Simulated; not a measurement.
# CdHgO6Gd2Cu, PBE: a self-consistent calculation at fixed positions

Program: an electronic-structure code (development build), plane waves with its own PAW datasets. The cell is a stack of two films. It was generated, and needn't be a real material.

## Input

Lengths are in Å, energies in eV and positions fractional. Keys for the starting density, mixing and convergence are left out.

```yaml
crystal:
  lattice:
    - [3.693845, -0.079698, 0.057702]
    - [0.905989, 5.990307, -0.005849]
    - [0.112075, -0.025952, 7.138003]
  atoms:
    - { symbol: Cd, position: [0.882095, 0.295782, 0.300914] }
    - { symbol: Hg, position: [0.07735, 0.817022, 0.120128] }
    - { symbol: O, position: [0.843602, 0.527986, 0.053165] }
    - { symbol: O, position: [0.35047, 0.1135, 0.16857] }
    - { symbol: Gd, position: [0.213605, 0.970159, 0.542197] }
    - { symbol: Gd, position: [0.961724, 0.50453, 0.663994] }
    - { symbol: Cu, position: [0.65808, 0.162643, 0.899014] }
    - { symbol: O, position: [0.779424, 0.816997, 0.461309] }
    - { symbol: O, position: [0.369412, 0.681568, 0.756257] }
    - { symbol: O, position: [0.089671, 0.15677, 0.897058] }
    - { symbol: O, position: [0.579556, 0.236546, 0.610733] }
kpoints:
  mp_grid: { grid: [5, 3, 3], shift: [0.5, 0.5, 0.0] }
magnetization:
  spin_polarized: false
scf:
  occupations: { method: fermi_dirac }
  lower_state_search: "off"
hamiltonian:
  pseudopotentials: { kind: paw }
  xc: pbe
basis:
  ecutwfc: 420
```

## Result

- Free energy: -50746.4450 eV per cell, -4613.3132 eV per atom (its zero depends on the PAW datasets)
- Energy extrapolated to zero smearing: -50745.6934 eV per cell
- Valence electrons: 131
- k-points at the start of the run: 23
- Spin: not polarised

Electrons near each atom are the smooth valence density's integral over a sphere (radii in Å: Cd 1.40, Hg 1.40, O 0.95, Gd 1.40, Cu 1.40). The spheres may overlap, only waves up to 11 Å⁻¹ are summed, and the values aren't ionic charges.

| Atom | Electrons |
|---|---|
| Cd 1 | 18.79 |
| Hg 2 | 18.53 |
| O 3 | 5.48 |
| O 4 | 5.53 |
| Gd 5 | 16.13 |
| Gd 6 | 16.02 |
| Cu 7 | 19.55 |
| O 8 | 5.67 |
| O 9 | 5.62 |
| O 10 | 5.77 |
| O 11 | 5.60 |

Long-wave Fourier components of the smooth valence density, as its integral over the cell times exp(-iG·r), in electrons:

| h k l | d, Å | Re | Im |
|---|---|---|---|
| 0 0 1 | 7.135 | 1.41 | 3.23 |
| 0 1 0 | 6.008 | 13.2 | -15.4 |
| 0 1 -1 | 4.610 | 1.85 | 2.40 |
| 0 1 1 | 4.582 | 5.97 | -8.96 |
| 1 0 0 | 3.663 | 27.0 | 8.73 |
| 0 0 2 | 3.568 | 1.26 | -11.8 |
| 1 1 0 | 3.323 | 11.6 | -7.46 |
| 1 0 1 | 3.302 | -2.34 | -9.81 |
| 1 0 -1 | 3.217 | -3.59 | 19.9 |
| 0 1 -2 | 3.076 | -8.68 | 2.27 |
| 0 1 2 | 3.059 | 46.2 | 15.5 |
| 1 1 1 | 3.042 | -0.29 | 12.6 |
| 0 2 0 | 3.004 | -13.1 | -3.81 |
| 1 1 -1 | 2.983 | 18.2 | 22.5 |

This state isn't known to be the ground state.
